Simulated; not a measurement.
# Sc2Ag2, PBE: a self-consistent calculation at fixed positions

Program: an electronic-structure code (development build), plane waves with its own PAW datasets. The cell is strained, with displaced atoms. It was generated, and needn't be a real material.

## Input

Lengths are in Å, energies in eV and positions fractional. Keys for the starting density, mixing and convergence are left out.

```yaml
crystal:
  lattice:
    - [3.44296, 0.001382, -3.441645]
    - [0.002184, 3.436941, 0.000801]
    - [3.434086, 0.002985, 3.432772]
  atoms:
    - { symbol: Sc, position: [0.968648, 0.544098, 0.524739] }
    - { symbol: Sc, position: [0.501202, 0.467058, 0.998711] }
    - { symbol: Ag, position: [0.972435, 0.991061, 0.985356] }
    - { symbol: Ag, position: [0.493119, 0.991963, 0.509003] }
kpoints:
  mp_grid: { grid: [4, 5, 4], shift: [0.5, 0.0, 0.5] }
magnetization:
  spin_polarized: false
scf:
  occupations: { method: fermi_dirac }
  lower_state_search: "off"
hamiltonian:
  pseudopotentials: { kind: paw }
  xc: pbe
basis:
  ecutwfc: 420
```

## Result

- Free energy: -19453.7961 eV per cell, -4863.4490 eV per atom (its zero depends on the PAW datasets)
- Energy extrapolated to zero smearing: -19453.7530 eV per cell
- Valence electrons: 60
- k-points at the start of the run: 40
- Spin: not polarised

Electrons near each atom are the smooth valence density's integral over a sphere (radii in Å: Sc 1.40, Ag 1.40). The spheres may overlap, only waves up to 11 Å⁻¹ are summed, and the values aren't ionic charges.

| Atom | Electrons |
|---|---|
| Sc 1 | 9.47 |
| Sc 2 | 9.45 |
| Ag 3 | 18.18 |
| Ag 4 | 18.17 |

Long-wave Fourier components of the smooth valence density, as its integral over the cell times exp(-iG·r), in electrons:

| h k l | d, Å | Re | Im |
|---|---|---|---|
| 1 0 0 | 4.868 | -0.40 | 3.84 |
| 0 0 1 | 4.856 | 0.06 | 3.80 |
| 1 0 1 | 3.438 | 13.2 | 3.16 |
| 1 0 -1 | 3.437 | 14.0 | 0.19 |
| 0 1 0 | 3.437 | 14.1 | 1.96 |
| 1 1 0 | 2.808 | -0.37 | 3.26 |
| 1 -1 0 | 2.807 | 0.43 | -2.48 |
| 0 1 1 | 2.807 | -0.54 | -1.91 |
| 0 1 -1 | 2.804 | 0.13 | -3.60 |
| 2 0 0 | 2.434 | 30.2 | 6.36 |
| 1 1 1 | 2.432 | 30.4 | 3.56 |
| 1 -1 -1 | 2.431 | 30.1 | 2.66 |
| 1 1 -1 | 2.430 | 30.8 | 4.36 |
| 1 -1 1 | 2.429 | 30.5 | 2.06 |

This state isn't known to be the ground state.
